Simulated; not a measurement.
# ScCu2Ge, LDA: a self-consistent calculation at fixed positions

Program: an electronic-structure code (development build), plane waves with its own PAW datasets. The cell is a known structure type with other elements put in, then strained and with its atoms displaced. It was generated, and needn't be a real material.

## Input

Lengths are in Å, energies in eV and positions fractional. Keys for the starting density, mixing and convergence are left out.

```yaml
crystal:
  lattice:
    - [0.009109, 3.151277, 3.146206]
    - [3.159578, -0.013262, 3.168576]
    - [3.137978, 3.152048, 0.008338]
  atoms:
    - { symbol: Sc, position: [0.480504, 0.496431, 0.490502] }
    - { symbol: Cu, position: [0.264243, 0.256665, 0.221607], spin: 1, spin_axis: [1.0, 0.0, 0.0] }
    - { symbol: Cu, position: [0.760631, 0.755648, 0.734303], spin: 1, spin_axis: [-0.5, 0.86602, 0.0] }
    - { symbol: Ge, position: [0.008763, 0.020191, 0.976424] }
kpoints:
  mp_grid: { grid: [5, 5, 5], shift: [0.0, 0.5, 0.5] }
magnetization:
  noncollinear: true
  spin_orbit: false
scf:
  occupations: { method: gaussian, width: 0.0194 }
hamiltonian:
  pseudopotentials: { kind: paw }
  xc: lda
basis:
  ecutwfc: 420
```

## Result

- Free energy: -19417.1556 eV per cell, -4854.2889 eV per atom (its zero depends on the PAW datasets)
- Energy extrapolated to zero smearing: -19417.1549 eV per cell
- Valence electrons: 63
- k-points at the start of the run: 63
- Spin: spinor wavefunctions, with every site's spin moment under 0.01 μB

Electrons near each atom are the smooth valence density's integral over a sphere (radii in Å: Sc 1.40, Cu 1.40, Ge 1.40). The spheres may overlap, only waves up to 11 Å⁻¹ are summed, and the values aren't ionic charges.

| Atom | Electrons |
|---|---|
| Sc 1 | 9.72 |
| Cu 2 | 18.69 |
| Cu 3 | 18.68 |
| Ge 4 | 12.93 |

Long-wave Fourier components of the smooth valence density, as its integral over the cell times exp(-iG·r), in electrons:

| h k l | d, Å | Re | Im |
|---|---|---|---|
| 0 1 0 | 3.662 | 3.17 | -1.53 |
| 1 1 1 | 3.641 | 2.71 | -1.89 |
| 0 0 1 | 3.628 | 4.50 | 1.32 |
| 1 0 0 | 3.627 | 3.05 | -1.47 |
| 1 0 1 | 3.158 | -13.4 | 0.34 |
| 1 1 0 | 3.153 | -13.3 | 2.66 |
| 0 1 1 | 3.144 | -13.1 | -2.22 |
| 1 2 1 | 2.237 | 37.0 | -0.64 |
| 0 1 -1 | 2.236 | 36.5 | -6.67 |
| 1 -1 0 | 2.233 | 37.1 | 0.05 |
| 2 1 1 | 2.227 | 36.8 | -0.61 |
| 1 1 2 | 2.224 | 36.5 | 6.02 |
| 1 0 -1 | 2.216 | 36.2 | -6.57 |
| 1 -1 1 | 1.909 | 3.75 | 0.98 |

This state isn't known to be the ground state.
